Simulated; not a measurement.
# N2As2Cr6K4HgP2, PBE: a self-consistent calculation at fixed positions

Program: an electronic-structure code (development build), plane waves with its own PAW datasets. The cell is a stack of two films. It was generated, and needn't be a real material.

## Input

Lengths are in Å, energies in eV and positions fractional. Keys for the starting density, mixing and convergence are left out.

```yaml
crystal:
  lattice:
    - [5.452634, -0.130856, -0.039956]
    - [2.842019, -5.0975, 0.158352]
    - [-0.106841, -0.539304, 14.986933]
  atoms:
    - { symbol: "N", position: [0.757216, 0.987848, 0.262936] }
    - { symbol: "N", position: [0.397009, 0.688344, 0.113223] }
    - { symbol: As, position: [0.734009, 0.020704, 0.048373] }
    - { symbol: As, position: [0.085544, 0.363178, 0.197189] }
    - { symbol: Cr, position: [0.6933, 0.495686, 0.023463] }
    - { symbol: Cr, position: [0.160156, 0.565635, 0.054977] }
    - { symbol: Cr, position: [0.124811, 0.86109, 0.192855] }
    - { symbol: Cr, position: [0.657569, 0.788818, 0.166314] }
    - { symbol: Cr, position: [0.241941, 0.027368, 0.052841] }
    - { symbol: Cr, position: [0.596673, 0.346498, 0.19479] }
    - { symbol: K, position: [0.740413, 0.586674, 0.749644] }
    - { symbol: K, position: [0.090928, 0.900916, 0.545846] }
    - { symbol: Hg, position: [0.395293, 0.235023, 0.649124] }
    - { symbol: P, position: [0.406812, 0.244167, 0.80425] }
    - { symbol: P, position: [0.391367, 0.238955, 0.479915] }
    - { symbol: K, position: [0.746224, 0.586972, 0.409066] }
    - { symbol: K, position: [0.067607, 0.911139, 0.883831] }
kpoints:
  mp_grid: { grid: [4, 4, 2], shift: [0.0, 0.5, 0.5] }
magnetization:
  spin_polarized: false
scf:
  occupations: { method: fermi_dirac }
  lower_state_search: "off"
hamiltonian:
  pseudopotentials: { kind: paw }
  xc: pbe
basis:
  ecutwfc: 420
```

## Result

- Free energy: -52218.4844 eV per cell, -3071.6756 eV per atom (its zero depends on the PAW datasets)
- Energy extrapolated to zero smearing: -52218.1472 eV per cell
- Valence electrons: 190
- k-points at the start of the run: 16
- Spin: not polarised

Electrons near each atom are the smooth valence density's integral over a sphere (radii in Å: N 1.02, As 1.40, Cr 1.40, K 1.40, Hg 1.40, P 1.39). The spheres may overlap, only waves up to 11 Å⁻¹ are summed, and the values aren't ionic charges.

| Atom | Electrons |
|---|---|
| N 1 | 4.64 |
| N 2 | 5.25 |
| As 3 | 14.25 |
| As 4 | 14.10 |
| Cr 5 | 13.24 |
| Cr 6 | 13.51 |
| Cr 7 | 13.82 |
| Cr 8 | 13.85 |
| Cr 9 | 13.63 |
| Cr 10 | 13.46 |
| K 11 | 7.84 |
| K 12 | 7.83 |
| Hg 13 | 18.73 |
| P 14 | 4.37 |
| P 15 | 4.23 |
| K 16 | 7.83 |
| K 17 | 7.92 |

Long-wave Fourier components of the smooth valence density, as its integral over the cell times exp(-iG·r), in electrons:

| h k l | d, Å | Re | Im |
|---|---|---|---|
| 0 0 1 | 14.957 | 54.1 | -43.3 |
| 0 0 2 | 7.478 | 1.26 | -71.2 |
| 0 1 0 | 5.018 | 1.41 | -2.67 |
| 0 0 3 | 4.986 | -11.8 | -17.1 |
| 1 1 0 | 4.887 | -4.15 | 8.00 |
| 0 1 1 | 4.864 | 16.0 | 17.4 |
| 1 0 0 | 4.695 | -5.81 | -1.64 |
| 1 1 1 | 4.672 | 5.52 | -13.5 |
| 0 1 -1 | 4.658 | -12.8 | 10.7 |
| 1 1 -1 | 4.618 | 19.3 | 2.06 |
| 1 0 -1 | 4.542 | -3.83 | 15.2 |
| 1 0 1 | 4.419 | 17.9 | -4.49 |
| 0 1 2 | 4.313 | -0.62 | 5.27 |
| 1 1 2 | 4.128 | 22.2 | 4.48 |

This state isn't known to be the ground state.
